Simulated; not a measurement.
# YSbCo, r2SCAN: a self-consistent calculation at fixed positions

Program: an electronic-structure code (development build), plane waves with its own PAW datasets. The cell is a known structure type with other elements put in, then strained and with its atoms displaced. It was generated, and needn't be a real material.

## Input

Lengths are in Å, energies in eV and positions fractional. Keys for the starting density, mixing and convergence are left out.

```yaml
crystal:
  lattice:
    - [0.001207, 3.173417, 3.170542]
    - [3.166944, 0.001968, 3.169781]
    - [3.166136, 3.171848, 0.002776]
  atoms:
    - { symbol: "Y", position: [0.488726, 0.49784, 0.535696] }
    - { symbol: Sb, position: [0.073431, 0.962885, 0.032259] }
    - { symbol: Co, position: [0.206867, 0.207526, 0.291102] }
kpoints:
  mp_grid: { grid: [5, 5, 5], shift: [0.5, 0.0, 0.0] }
magnetization:
  spin_polarized: false
scf:
  occupations: { method: fermi_dirac }
  lower_state_search: "off"
hamiltonian:
  pseudopotentials: { kind: paw }
  xc: r2scan
basis:
  ecutwfc: 500
```

## Result

- Free energy: -15491.6029 eV per cell, -5163.8676 eV per atom (its zero depends on the PAW datasets)
- Energy extrapolated to zero smearing: -15491.5580 eV per cell
- Valence electrons: 43
- k-points at the start of the run: 63
- Spin: not polarised

Electrons near each atom are the smooth valence density's integral over a sphere (radii in Å: Y 1.40, Sb 1.40, Co 1.39). The spheres may overlap, only waves up to 11 Å⁻¹ are summed, and the values aren't ionic charges.

| Atom | Electrons |
|---|---|
| Y 1 | 9.05 |
| Sb 2 | 13.36 |
| Co 3 | 16.96 |

Long-wave Fourier components of the smooth valence density, as its integral over the cell times exp(-iG·r), in electrons:

| h k l | d, Å | Re | Im |
|---|---|---|---|
| 1 1 1 | 3.661 | -0.90 | 9.93 |
| 1 0 0 | 3.659 | 6.55 | -18.5 |
| 0 1 0 | 3.658 | 7.29 | -11.1 |
| 0 0 1 | 3.657 | 0.29 | -14.1 |
| 1 0 1 | 3.172 | -0.20 | -6.77 |
| 1 1 0 | 3.169 | 3.44 | -8.33 |
| 0 1 1 | 3.166 | 1.70 | -1.02 |
| 2 1 1 | 2.243 | 16.6 | 0.10 |
| 1 1 2 | 2.241 | 19.1 | -4.92 |
| 1 -1 0 | 2.240 | 19.1 | -4.03 |
| 0 1 -1 | 2.240 | 18.5 | 8.89 |
| 1 2 1 | 2.240 | 18.9 | 3.75 |
| 1 0 -1 | 2.239 | 18.8 | 4.60 |
| 2 1 2 | 1.913 | 2.72 | -12.9 |

This state isn't known to be the ground state.
